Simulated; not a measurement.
# Sr2Cu3B2O2, r2SCAN: a self-consistent calculation at fixed positions

Program: an electronic-structure code (development build), plane waves with its own PAW datasets. The cell is a known structure type with other elements put in, at an estimated volume. It was generated, and needn't be a real material.

## Input

Lengths are in Å, energies in eV and positions fractional. Keys for the starting density, mixing and convergence are left out.

```yaml
crystal:
  lattice:
    - [0.0, 3.68165334, 0.0]
    - [3.68165334, 0.0, 0.0]
    - [1.84082667, 1.84082667, -8.5549137]
  atoms:
    - { symbol: Sr, position: [0.5921, 0.5921, 0.8158] }
    - { symbol: Sr, position: [0.4079, 0.4079, 0.1842] }
    - { symbol: Cu, position: [0.0, 0.0, 0.0] }
    - { symbol: B, position: [0.171, 0.171, 0.658] }
    - { symbol: B, position: [0.829, 0.829, 0.342] }
    - { symbol: Cu, position: [0.25, 0.75, 0.5] }
    - { symbol: Cu, position: [0.75, 0.25, 0.5] }
    - { symbol: O, position: [0.0, 0.5, 0.0] }
    - { symbol: O, position: [0.5, 0.0, 0.0] }
kpoints:
  mp_grid: { grid: [5, 5, 2], shift: [0.5, 0.5, 0.5] }
magnetization:
  spin_polarized: false
scf:
  occupations: { method: methfessel_paxton, width: 0.2807 }
  lower_state_search: "off"
hamiltonian:
  pseudopotentials: { kind: paw }
  xc: r2scan
basis:
  ecutwfc: 500
```

## Result

- Free energy: -28453.6531 eV per cell, -3161.5170 eV per atom (its zero depends on the PAW datasets)
- Energy extrapolated to zero smearing: -28453.6531 eV per cell
- Valence electrons: 95
- k-points at the start of the run: 15
- Spin: not polarised

Electrons near each atom are the smooth valence density's integral over a sphere (radii in Å: Sr 1.40, Cu 1.40, B 1.15, O 0.95). The spheres may overlap, only waves up to 11 Å⁻¹ are summed, and the values aren't ionic charges.

| Atom | Electrons |
|---|---|
| Sr 1 | 8.27 |
| Sr 2 | 8.27 |
| Cu 3 | 20.04 |
| B 4 | 2.50 |
| B 5 | 2.50 |
| Cu 6 | 18.81 |
| Cu 7 | 18.81 |
| O 8 | 5.85 |
| O 9 | 5.85 |

Long-wave Fourier components of the smooth valence density, as its integral over the cell times exp(-iG·r), in electrons:

| h k l | d, Å | Re | Im |
|---|---|---|---|
| 0 0 1 | 8.555 | -2.50 | 0.00 |
| 0 0 2 | 4.277 | 49.4 | 0.00 |
| 0 1 0 | 3.599 | 7.66 | 0.00 |
| 0 1 1 | 3.599 | 7.66 | 0.00 |
| 1 0 0 | 3.599 | 7.66 | 0.00 |
| 1 0 1 | 3.599 | 7.66 | 0.00 |
| 0 1 2 | 3.093 | 13.5 | 0.00 |
| 0 1 -1 | 3.093 | 13.5 | 0.00 |
| 1 0 2 | 3.093 | 13.5 | 0.00 |
| 1 0 -1 | 3.093 | 13.5 | 0.00 |
| 0 0 3 | 2.852 | -11.3 | 0.00 |
| 1 1 1 | 2.603 | -12.0 | 0.00 |
| 1 -1 0 | 2.603 | -12.0 | 0.00 |
| 0 1 3 | 2.506 | 21.3 | 0.00 |

This state isn't known to be the ground state.
